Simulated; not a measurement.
# Li4Fe2Si2O8, PBE: a self-consistent calculation at fixed positions

Program: an electronic-structure code (development build), plane waves with its own PAW datasets. The cell is strained, with displaced atoms. It was generated, and needn't be a real material.

## Input

Lengths are in Å, energies in eV and positions fractional. Keys for the starting density, mixing and convergence are left out.

```yaml
crystal:
  lattice:
    - [6.230164, 0.062573, -0.135166]
    - [0.053341, 5.344822, 0.028379]
    - [-0.107057, 0.026367, 4.835858]
  atoms:
    - { symbol: Li, position: [0.229173, 0.330247, 0.99215] }
    - { symbol: Li, position: [0.262202, 0.686337, 0.48597] }
    - { symbol: Li, position: [0.754336, 0.325556, 0.01422] }
    - { symbol: Li, position: [0.766875, 0.650834, 0.503863] }
    - { symbol: Fe, position: [0.49317, 0.824243, 0.006136] }
    - { symbol: Fe, position: [0.002137, 0.16626, 0.506388] }
    - { symbol: Si, position: [0.011269, 0.8307, 0.017256] }
    - { symbol: Si, position: [0.482518, 0.164673, 0.52511] }
    - { symbol: O, position: [0.227441, 0.680364, 0.883] }
    - { symbol: O, position: [0.282796, 0.298132, 0.386171] }
    - { symbol: O, position: [0.774491, 0.67979, 0.907604] }
    - { symbol: O, position: [0.711481, 0.300216, 0.363205] }
    - { symbol: O, position: [0.006175, 0.123864, 0.927102] }
    - { symbol: O, position: [0.498779, 0.86878, 0.42184] }
    - { symbol: O, position: [0.496911, 0.177445, 0.848677] }
    - { symbol: O, position: [0.981771, 0.81527, 0.348617] }
kpoints:
  mp_grid: { grid: [3, 4, 4], shift: [0.5, 0.0, 0.0] }
magnetization:
  spin_polarized: false
scf:
  occupations: { method: fermi_dirac }
  lower_state_search: "off"
hamiltonian:
  pseudopotentials: { kind: paw }
  xc: pbe
basis:
  ecutwfc: 420
```

## Result

- Free energy: -15599.1714 eV per cell, -974.9482 eV per atom (its zero depends on the PAW datasets)
- Energy extrapolated to zero smearing: -15598.8950 eV per cell
- Valence electrons: 100
- k-points at the start of the run: 26
- Spin: not polarised

Electrons near each atom are the smooth valence density's integral over a sphere (radii in Å: Li 1.40, Fe 1.40, Si 1.40, O 0.95). The spheres may overlap, only waves up to 11 Å⁻¹ are summed, and the values aren't ionic charges.

| Atom | Electrons |
|---|---|
| Li 1 | 4.03 |
| Li 2 | 3.87 |
| Li 3 | 4.28 |
| Li 4 | 3.83 |
| Fe 5 | 15.87 |
| Fe 6 | 15.70 |
| Si 7 | 6.56 |
| Si 8 | 7.22 |
| O 9 | 5.80 |
| O 10 | 5.90 |
| O 11 | 5.75 |
| O 12 | 5.74 |
| O 13 | 5.85 |
| O 14 | 5.81 |
| O 15 | 5.88 |
| O 16 | 5.85 |

Long-wave Fourier components of the smooth valence density, as its integral over the cell times exp(-iG·r), in electrons:

| h k l | d, Å | Re | Im |
|---|---|---|---|
| 1 0 0 | 6.225 | -0.42 | -1.01 |
| 0 1 0 | 5.344 | 15.5 | 0.07 |
| 0 0 1 | 4.832 | 0.97 | -1.38 |
| 1 1 0 | 4.096 | 0.16 | -15.5 |
| 1 -1 0 | 4.014 | 0.65 | 13.5 |
| 1 0 -1 | 3.901 | -17.9 | 0.69 |
| 1 0 1 | 3.738 | -14.2 | -0.29 |
| 0 1 1 | 3.605 | -1.85 | 19.0 |
| 0 1 -1 | 3.564 | -1.18 | 19.1 |
| 1 1 -1 | 3.156 | -7.08 | -0.35 |
| 1 -1 -1 | 3.146 | -7.64 | 1.30 |
| 2 0 0 | 3.112 | 18.6 | 1.86 |
| 1 1 1 | 3.094 | -6.45 | -1.99 |
| 1 -1 1 | 3.033 | -8.91 | 0.07 |

This state isn't known to be the ground state.
